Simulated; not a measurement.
# P2Ir2Ba, r2SCANh: a self-consistent calculation at fixed positions

Program: an electronic-structure code (development build), plane waves with its own PAW datasets. The cell is strained, with displaced atoms. It was generated, and needn't be a real material.

## Input

Lengths are in Å, energies in eV and positions fractional. Keys for the starting density, mixing and convergence are left out.

```yaml
crystal:
  lattice:
    - [-0.008376, 3.913287, 0.014664]
    - [3.885388, -0.008376, -0.006941]
    - [1.949563, 1.929096, -6.202957]
  atoms:
    - { symbol: P, position: [0.346409, 0.352485, 0.295536] }
    - { symbol: P, position: [0.651168, 0.667395, 0.691857] }
    - { symbol: Ir, position: [0.732857, 0.251247, 0.507902], spin: 1.0 }
    - { symbol: Ir, position: [0.219438, 0.760994, 0.508884], spin: -1.0 }
    - { symbol: Ba, position: [0.993184, 0.022693, 0.998259] }
kpoints:
  mp_grid: { grid: [3, 3, 2], shift: [0, 0, 0] }
magnetization:
  spin_polarized: true
scf:
  occupations: { method: cold, width: 0.181 }
hamiltonian:
  pseudopotentials: { kind: paw }
  xc: r2scanh
basis:
  ecutwfc: 500
```

## Result

The hybrid ran on the mesh above. Its free energy and density were then corrected to a 5×5×3 mesh, by adding the change that an r2SCAN run showed between the two meshes.

- Free energy: -31381.7162 eV per cell, -6276.3432 eV per atom (its zero depends on the PAW datasets)
- Valence electrons: 54
- k-points at the start of the run: 10
- Spin: collinear
- Total spin moment of the cell: about -0.3 μB

Electrons near each atom are the smooth valence density's integral over a sphere (radii in Å: P 1.39, Ir 1.40, Ba 1.40). The spheres may overlap, only waves up to 11 Å⁻¹ are summed, and the values aren't ionic charges. The spin moments are the program's own, from other spheres that don't overlap.

| Atom | Electrons | Spin moment, μB |
|---|---|---|
| P 1 | 5.19 | -0.02 |
| P 2 | 5.67 | -0.02 |
| Ir 3 | 16.56 | -0.02 |
| Ir 4 | 16.57 | -0.02 |
| Ba 5 | 7.40 | -0.04 |

Long-wave Fourier components of the smooth valence density, as the integral over the cell of the density times exp(-iG·r), in electrons:

| h k l | d, Å | Re | Im |
|---|---|---|---|
| 0 0 1 | 6.207 | -24.7 | 1.56 |
| 1 0 0 | 3.740 | 2.75 | 0.33 |
| 1 0 1 | 3.724 | 0.72 | 0.00 |
| 0 1 1 | 3.712 | 0.66 | -0.48 |
| 0 1 0 | 3.704 | 2.55 | -0.52 |
| 0 0 2 | 3.103 | 20.8 | -2.34 |
| 1 0 -1 | 2.854 | 5.15 | -0.17 |
| 0 1 2 | 2.837 | 6.54 | -0.42 |
| 1 0 2 | 2.833 | 6.54 | 0.47 |
| 0 1 -1 | 2.827 | 5.32 | -0.77 |
| 1 -1 0 | 2.763 | -12.2 | -2.72 |
| 1 1 1 | 2.751 | -12.5 | -1.39 |
| 1 -1 -1 | 2.532 | 17.7 | 4.33 |
| 1 1 0 | 2.518 | 17.8 | 1.65 |

This state isn't known to be the ground state. The atoms' spin moments are those before the correction to the finer mesh.
